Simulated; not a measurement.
# Pr4Sb4, PBE: a self-consistent calculation at fixed positions

Program: an electronic-structure code (development build), plane waves with its own PAW datasets. The cell is strained, with displaced atoms. It was generated, and needn't be a real material.

## Input

Lengths are in Å, energies in eV and positions fractional. Keys for the starting density, mixing and convergence are left out.

```yaml
crystal:
  lattice:
    - [-3.176318, 6.349, 3.171224]
    - [3.17501, -3.172737, 6.337615]
    - [3.17246, 3.172094, 0.000954]
  atoms:
    - { symbol: Pr, position: [0.002749, 0.008503, 0.005046] }
    - { symbol: Pr, position: [0.999376, 0.495449, 0.510428] }
    - { symbol: Pr, position: [0.501228, 0.748647, 0.749232] }
    - { symbol: Pr, position: [0.486888, 0.25837, 0.246368] }
    - { symbol: Sb, position: [0.255732, 0.377329, 0.885351] }
    - { symbol: Sb, position: [0.245968, 0.875374, 0.389701] }
    - { symbol: Sb, position: [0.744946, 0.119876, 0.636474] }
    - { symbol: Sb, position: [0.753136, 0.620027, 0.12072] }
kpoints:
  mp_grid: { grid: [3, 3, 4], shift: [0.0, 0.5, 0.5] }
magnetization:
  spin_polarized: false
scf:
  occupations: { method: fermi_dirac }
  lower_state_search: "off"
hamiltonian:
  pseudopotentials: { kind: paw }
  xc: pbe
basis:
  ecutwfc: 420
```

## Result

- Free energy: -53682.8708 eV per cell, -6710.3588 eV per atom (its zero depends on the PAW datasets)
- Energy extrapolated to zero smearing: -53681.8918 eV per cell
- Valence electrons: 112
- k-points at the start of the run: 18
- Spin: not polarised

Electrons near each atom are the smooth valence density's integral over a sphere (radii in Å: Pr 1.40, Sb 1.40). The spheres may overlap, only waves up to 11 Å⁻¹ are summed, and the values aren't ionic charges.

| Atom | Electrons |
|---|---|
| Pr 1 | 10.39 |
| Pr 2 | 10.39 |
| Pr 3 | 10.39 |
| Pr 4 | 10.40 |
| Sb 5 | 13.32 |
| Sb 6 | 13.26 |
| Sb 7 | 13.26 |
| Sb 8 | 13.27 |

Long-wave Fourier components of the smooth valence density, as its integral over the cell times exp(-iG·r), in electrons:

| h k l | d, Å | Re | Im |
|---|---|---|---|
| 0 1 0 | 7.646 | -0.80 | -0.77 |
| 1 0 0 | 7.329 | -0.28 | -0.96 |
| 1 -1 0 | 5.826 | 1.49 | -0.20 |
| 1 1 0 | 4.881 | -0.10 | 0.11 |
| 1 0 1 | 4.290 | -1.57 | 0.20 |
| 0 0 1 | 4.290 | 0.78 | 1.30 |
| 0 1 1 | 3.826 | -2.10 | -0.74 |
| 1 -1 1 | 3.825 | 0.65 | -1.77 |
| 0 2 0 | 3.823 | 1.71 | 0.33 |
| 2 0 0 | 3.665 | -13.1 | 0.84 |
| 1 -2 0 | 3.663 | -13.2 | 2.37 |
| 1 1 1 | 3.663 | -13.0 | 1.06 |
| 0 1 -1 | 3.661 | -13.0 | -2.59 |
| 2 -1 0 | 3.557 | -1.75 | -1.44 |

This state isn't known to be the ground state.
